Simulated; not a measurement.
# GeCs2F6, r2SCAN: a self-consistent calculation at fixed positions

Program: an electronic-structure code (development build), plane waves with its own PAW datasets. The cell is strained, with displaced atoms. It was generated, and needn't be a real material.

## Input

Lengths are in Å, energies in eV and positions fractional. Keys for the starting density, mixing and convergence are left out.

```yaml
crystal:
  lattice:
    - [-0.031239, 4.48415, 4.447908]
    - [4.347319, 0.038576, 4.378093]
    - [4.370743, 4.437759, 0.015152]
  atoms:
    - { symbol: Ge, position: [0.993844, 0.993809, 0.004596] }
    - { symbol: Cs, position: [0.260564, 0.244106, 0.232981] }
    - { symbol: Cs, position: [0.764589, 0.753996, 0.731047] }
    - { symbol: F, position: [0.794201, 0.19938, 0.186752] }
    - { symbol: F, position: [0.202496, 0.810374, 0.184695] }
    - { symbol: F, position: [0.198545, 0.806446, 0.803073] }
    - { symbol: F, position: [0.802348, 0.206571, 0.817461] }
    - { symbol: F, position: [0.197511, 0.197291, 0.808166] }
    - { symbol: F, position: [0.81163, 0.793031, 0.202621] }
kpoints:
  mp_grid: { grid: [4, 4, 4], shift: [0.0, 0.0, 0.0] }
magnetization:
  spin_polarized: false
scf:
  occupations: { method: fermi_dirac }
  lower_state_search: "off"
hamiltonian:
  pseudopotentials: { kind: paw }
  xc: r2scan
basis:
  ecutwfc: 500
```

## Result

- Free energy: -20542.0231 eV per cell, -2282.4470 eV per atom (its zero depends on the PAW datasets)
- Energy extrapolated to zero smearing: -20542.0231 eV per cell
- Valence electrons: 74
- k-points at the start of the run: 36
- Spin: not polarised

Electrons near each atom are the smooth valence density's integral over a sphere (radii in Å: Ge 1.40, Cs 1.40, F 0.96). The spheres may overlap, only waves up to 11 Å⁻¹ are summed, and the values aren't ionic charges.

| Atom | Electrons |
|---|---|
| Ge 1 | 17.09 |
| Cs 2 | 6.70 |
| Cs 3 | 6.70 |
| F 4 | 6.86 |
| F 5 | 6.84 |
| F 6 | 6.85 |
| F 7 | 6.87 |
| F 8 | 6.81 |
| F 9 | 6.86 |

Long-wave Fourier components of the smooth valence density, as the integral over the cell of the density times exp(-iG·r), in electrons:

| h k l | d, Å | Re | Im |
|---|---|---|---|
| 1 0 0 | 5.145 | 24.3 | 0.28 |
| 1 1 1 | 5.096 | 25.6 | 0.14 |
| 0 0 1 | 5.074 | 25.7 | -0.35 |
| 0 1 0 | 5.038 | 24.3 | 0.22 |
| 1 0 1 | 4.441 | 16.6 | -0.14 |
| 1 1 0 | 4.405 | 16.0 | 0.78 |
| 0 1 1 | 4.374 | 16.4 | -2.04 |
| 2 1 1 | 3.158 | 10.2 | 2.55 |
| 1 0 -1 | 3.123 | 9.58 | -0.65 |
| 1 -1 0 | 3.119 | 9.17 | -1.92 |
| 1 1 2 | 3.114 | 11.5 | 0.49 |
| 0 1 -1 | 3.098 | 9.78 | -0.80 |
| 1 2 1 | 3.085 | 9.54 | -0.45 |
| 2 0 1 | 2.691 | 6.11 | 0.60 |

This state isn't known to be the ground state.
